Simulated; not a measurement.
# F6BaPb, r2SCAN: a self-consistent calculation at fixed positions

Program: an electronic-structure code (development build), plane waves with its own PAW datasets. The cell is strained, with displaced atoms. It was generated, and needn't be a real material.

## Input

Lengths are in Å, energies in eV and positions fractional. Keys for the starting density, mixing and convergence are left out.

```yaml
crystal:
  lattice:
    - [4.968693, -0.009425, 0.021771]
    - [-0.600254, 4.941731, -0.038577]
    - [-0.568214, -0.701401, 4.769903]
  atoms:
    - { symbol: F, position: [0.28294, 0.281472, 0.900041] }
    - { symbol: F, position: [0.821893, 0.231867, 0.255576] }
    - { symbol: F, position: [0.307678, 0.820043, 0.264947] }
    - { symbol: F, position: [0.733819, 0.747911, 0.111865] }
    - { symbol: F, position: [0.748654, 0.124483, 0.755535] }
    - { symbol: F, position: [0.12297, 0.706149, 0.721006] }
    - { symbol: Ba, position: [0.469023, 0.505862, 0.490998] }
    - { symbol: Pb, position: [0.989501, 0.00197, 0.963009] }
kpoints:
  mp_grid: { grid: [4, 4, 4], shift: [0.0, 0.5, 0.0] }
magnetization:
  spin_polarized: false
scf:
  occupations: { method: fermi_dirac }
  lower_state_search: "off"
hamiltonian:
  pseudopotentials: { kind: paw }
  xc: r2scan
basis:
  ecutwfc: 500
```

## Result

- Free energy: -22745.7673 eV per cell, -2843.2209 eV per atom (its zero depends on the PAW datasets)
- Energy extrapolated to zero smearing: -22745.7673 eV per cell
- Valence electrons: 66
- k-points at the start of the run: 32
- Spin: not polarised

Electrons near each atom are the smooth valence density's integral over a sphere (radii in Å: F 0.96, Ba 1.40, Pb 1.40). The spheres may overlap, only waves up to 11 Å⁻¹ are summed, and the values aren't ionic charges.

| Atom | Electrons |
|---|---|
| F 1 | 6.78 |
| F 2 | 6.77 |
| F 3 | 6.75 |
| F 4 | 6.79 |
| F 5 | 6.97 |
| F 6 | 6.79 |
| Ba 7 | 7.44 |
| Pb 8 | 13.24 |

Long-wave Fourier components of the smooth valence density, as the integral over the cell of the density times exp(-iG·r), in electrons:

| h k l | d, Å | Re | Im |
|---|---|---|---|
| 1 0 0 | 4.888 | 7.29 | 1.30 |
| 0 1 0 | 4.883 | 9.04 | 1.37 |
| 0 0 1 | 4.767 | 12.2 | 1.40 |
| 1 -1 0 | 3.725 | 4.68 | 6.22 |
| 0 1 -1 | 3.706 | 6.99 | -2.96 |
| 1 0 -1 | 3.662 | 5.78 | -3.02 |
| 1 1 0 | 3.235 | 17.0 | 5.75 |
| 1 0 1 | 3.209 | 14.3 | 7.48 |
| 0 1 1 | 3.177 | 15.7 | -0.97 |
| 1 -1 1 | 2.959 | 15.4 | 3.42 |
| 1 1 -1 | 2.947 | 10.7 | 1.33 |
| 1 -1 -1 | 2.912 | 12.1 | -2.03 |
| 1 1 1 | 2.470 | -18.8 | 0.30 |
| 2 0 0 | 2.444 | -12.6 | 4.67 |

This state isn't known to be the ground state.
